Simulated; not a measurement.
# O2SbLi, a composed functional: a self-consistent calculation at fixed positions

Program: an electronic-structure code (development build), plane waves with its own PAW datasets. The cell is a known structure type with other elements put in, at an estimated volume, with no exact symmetry. It was generated, and needn't be a real material.

## Input

Lengths are in Å, energies in eV and positions fractional. Keys for the starting density, mixing and convergence are left out.

```yaml
crystal:
  lattice:
    - [3.21504534, -0.00510712, 0.09027451]
    - [-1.61194555, 2.76866908, -0.03998529]
    - [-1.45947562, 0.93444588, 5.31241021]
  atoms:
    - { symbol: O, position: [0.284947, 0.848403, 0.663119] }
    - { symbol: O, position: [0.796624, 0.308728, 0.239994] }
    - { symbol: Sb, position: [0.507184, 0.478566, 0.532512] }
    - { symbol: Li, position: [0.0543, 0.026854, 0.012731] }
kpoints:
  mp_grid: { grid: [6, 7, 4], shift: [0.5, 0.0, 0.5] }
magnetization:
  spin_polarized: false
scf:
  occupations: { method: methfessel_paxton, width: 0.2578 }
  lower_state_search: "off"
hamiltonian:
  pseudopotentials: { kind: paw }
  xc: { exchange: { b88: 0.31, rpw86: 0.69 }, correlation: pbe }
basis:
  ecutwfc: 420
```

## Result

- Free energy: -7872.0294 eV per cell, -1968.0073 eV per atom (its zero depends on the PAW datasets)
- Energy extrapolated to zero smearing: -7872.0302 eV per cell
- Valence electrons: 30
- k-points at the start of the run: 84
- Spin: not polarised

Electrons near each atom are the smooth valence density's integral over a sphere (radii in Å: O 0.95, Sb 1.40, Li 1.40). The spheres may overlap, only waves up to 11 Å⁻¹ are summed, and the values aren't ionic charges.

| Atom | Electrons |
|---|---|
| O 1 | 5.98 |
| O 2 | 5.60 |
| Sb 3 | 13.87 |
| Li 4 | 2.74 |

Long-wave Fourier components of the smooth valence density, as the integral over the cell of the density times exp(-iG·r), in electrons:

| h k l | d, Å | Re | Im |
|---|---|---|---|
| 0 0 1 | 5.349 | -12.0 | 1.33 |
| 1 0 0 | 2.756 | -6.29 | -0.23 |
| 0 1 0 | 2.724 | -5.42 | -1.76 |
| 1 -1 -1 | 2.719 | -5.78 | -0.42 |
| 0 0 2 | 2.675 | 3.00 | -7.77 |
| 1 -1 0 | 2.667 | 1.59 | -3.67 |
| 0 1 1 | 2.618 | 1.51 | 0.49 |
| 1 0 -1 | 2.581 | 2.62 | 4.98 |
| 1 0 1 | 2.337 | 15.4 | -2.13 |
| 0 1 -1 | 2.273 | 12.7 | -2.71 |
| 1 -1 -2 | 2.238 | 14.4 | -0.88 |
| 1 -1 1 | 2.152 | -2.20 | 3.30 |
| 0 1 2 | 2.099 | -2.33 | 1.40 |
| 1 0 -2 | 2.048 | -2.39 | -4.42 |

This state isn't known to be the ground state.
